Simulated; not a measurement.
# Te4Au2Cl2, Hartree-Fock: a self-consistent calculation at fixed positions

Program: an electronic-structure code (development build), plane waves with its own PAW datasets. The cell is strained, with displaced atoms. It was generated, and needn't be a real material.

## Input

Lengths are in Å, energies in eV and positions fractional. Keys for the starting density, mixing and convergence are left out.

```yaml
crystal:
  lattice:
    - [4.118141, 0.008235, -0.013571]
    - [2.046916, -6.110203, -0.004934]
    - [0.029616, 0.002737, -9.033748]
  atoms:
    - { symbol: Te, position: [0.641886, 0.767778, 0.950216] }
    - { symbol: Te, position: [0.382574, 0.206866, 0.45709] }
    - { symbol: Te, position: [0.360208, 0.197773, 0.044041] }
    - { symbol: Te, position: [0.621657, 0.789031, 0.535454] }
    - { symbol: Au, position: [0.065222, 0.839366, 0.743528] }
    - { symbol: Au, position: [0.916066, 0.170317, 0.247641] }
    - { symbol: Cl, position: [0.866048, 0.329137, 0.747302] }
    - { symbol: Cl, position: [0.149966, 0.702959, 0.257885] }
kpoints:
  mp_grid: { grid: [3, 2, 1], shift: [0, 0, 0] }
magnetization:
  spin_polarized: false
scf:
  occupations: { method: fermi_dirac }
hamiltonian:
  pseudopotentials: { kind: paw }
  xc: hf
basis:
  ecutwfc: 420
```

## Result

The hybrid ran on the mesh above. Its free energy and density were then corrected to a 5×3×2 mesh, by adding the change that a PBE run showed between the two meshes.

- Free energy: -55837.6669 eV per cell, -6979.7084 eV per atom (its zero depends on the PAW datasets)
- Valence electrons: 116
- k-points at the start of the run: 4
- Spin: not polarised

Electrons near each atom are the smooth valence density's integral over a sphere (radii in Å: Te 1.40, Au 1.40, Cl 1.28). The spheres may overlap, only waves up to 11 Å⁻¹ are summed, and the values aren't ionic charges.

| Atom | Electrons |
|---|---|
| Te 1 | 13.90 |
| Te 2 | 13.96 |
| Te 3 | 13.93 |
| Te 4 | 13.93 |
| Au 5 | 17.80 |
| Au 6 | 17.84 |
| Cl 7 | 6.25 |
| Cl 8 | 6.26 |

Long-wave Fourier components of the smooth valence density, as its integral over the cell times exp(-iG·r), in electrons:

| h k l | d, Å | Re | Im |
|---|---|---|---|
| 0 0 1 | 9.034 | -1.27 | -0.18 |
| 0 1 0 | 6.114 | 25.1 | 0.66 |
| 0 1 -1 | 5.065 | 28.9 | 0.48 |
| 0 1 1 | 5.062 | -31.2 | -1.83 |
| 0 0 2 | 4.517 | 0.67 | 0.39 |
| 1 0 0 | 3.907 | 0.46 | 1.49 |
| 1 1 0 | 3.898 | -10.6 | -1.93 |
| 0 1 -2 | 3.634 | 0.30 | 2.22 |
| 0 1 2 | 3.632 | -3.20 | -0.97 |
| 1 0 1 | 3.595 | -1.39 | 1.33 |
| 1 1 1 | 3.587 | -2.42 | -3.46 |
| 1 0 -1 | 3.578 | 4.66 | -1.01 |
| 1 1 -1 | 3.571 | 0.34 | -1.01 |
| 0 2 0 | 3.057 | -50.0 | -2.31 |

This state isn't known to be the ground state.
